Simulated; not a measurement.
# Li6Te8Cl2, PBE: a self-consistent calculation at fixed positions

Program: an electronic-structure code (development build), plane waves with its own PAW datasets. The cell is a known structure type with other elements put in, at an estimated volume. It was generated, and needn't be a real material.

## Input

Lengths are in Å, energies in eV and positions fractional. Keys for the starting density, mixing and convergence are left out.

```yaml
crystal:
  lattice:
    - [-4.133636, 4.133636, 5.731256]
    - [4.133636, -4.133636, 5.731256]
    - [4.133636, 4.133636, -5.731256]
  atoms:
    - { symbol: Li, position: [0.25, 0.25, 0.0] }
    - { symbol: Li, position: [0.75, 0.75, 0.0] }
    - { symbol: Li, position: [0.66103, 0.83897, 0.5] }
    - { symbol: Li, position: [0.83897, 0.33897, 0.17794] }
    - { symbol: Li, position: [0.33897, 0.16103, 0.5] }
    - { symbol: Li, position: [0.16103, 0.66103, 0.82206] }
    - { symbol: Te, position: [0.34241, 0.55607, 0.5] }
    - { symbol: Te, position: [0.55607, 0.05607, 0.21366] }
    - { symbol: Te, position: [0.05607, 0.84241, 0.5] }
    - { symbol: Te, position: [0.84241, 0.34241, 0.78634] }
    - { symbol: Te, position: [0.15759, 0.65759, 0.21366] }
    - { symbol: Te, position: [0.94393, 0.15759, 0.5] }
    - { symbol: Te, position: [0.44393, 0.94393, 0.78634] }
    - { symbol: Te, position: [0.65759, 0.44393, 0.5] }
    - { symbol: Cl, position: [0.0, 0.0, 0.0] }
    - { symbol: Cl, position: [0.5, 0.5, 0.0] }
kpoints:
  mp_grid: { grid: [3, 3, 3], shift: [0.0, 0.0, 0.0] }
magnetization:
  spin_polarized: false
scf:
  occupations: { method: fermi_dirac }
  lower_state_search: "off"
hamiltonian:
  pseudopotentials: { kind: paw }
  xc: pbe
basis:
  ecutwfc: 420
```

## Result

- Free energy: -59225.5178 eV per cell, -3701.5949 eV per atom (its zero depends on the PAW datasets)
- Energy extrapolated to zero smearing: -59225.4173 eV per cell
- Valence electrons: 160
- k-points at the start of the run: 6
- Spin: not polarised

Electrons near each atom are the smooth valence density's integral over a sphere (radii in Å: Li 1.40, Te 1.40, Cl 1.28). The spheres may overlap, only waves up to 11 Å⁻¹ are summed, and the values aren't ionic charges.

| Atom | Electrons |
|---|---|
| Li 1 | 2.43 |
| Li 2 | 2.43 |
| Li 3 | 2.29 |
| Li 4 | 2.29 |
| Li 5 | 2.29 |
| Li 6 | 2.29 |
| Te 7 | 14.31 |
| Te 8 | 14.31 |
| Te 9 | 14.31 |
| Te 10 | 14.31 |
| Te 11 | 14.31 |
| Te 12 | 14.31 |
| Te 13 | 14.31 |
| Te 14 | 14.31 |
| Cl 15 | 6.14 |
| Cl 16 | 6.14 |

Long-wave Fourier components of the smooth valence density, as its integral over the cell times exp(-iG·r), in electrons:

| h k l | d, Å | Re | Im |
|---|---|---|---|
| 0 0 1 | 5.846 | -27.9 | 0.00 |
| 1 -1 0 | 5.846 | -27.9 | 0.00 |
| 1 1 -1 | 5.731 | -70.3 | 0.00 |
| 1 -1 1 | 4.134 | -10.7 | 0.00 |
| 1 -1 -1 | 4.134 | -10.7 | 0.00 |
| 0 2 -1 | 4.093 | 32.2 | 0.00 |
| 1 1 0 | 4.093 | 32.2 | 0.00 |
| 1 1 -2 | 4.093 | 32.2 | 0.00 |
| 2 0 -1 | 4.093 | 32.2 | 0.00 |
| 0 1 1 | 3.519 | 14.6 | 0.00 |
| 0 1 -2 | 3.519 | -14.6 | 0.00 |
| 1 0 1 | 3.519 | -14.6 | 0.00 |
| 1 0 -2 | 3.519 | 14.6 | 0.00 |
| 1 -2 0 | 3.519 | -14.6 | 0.00 |

This state isn't known to be the ground state.
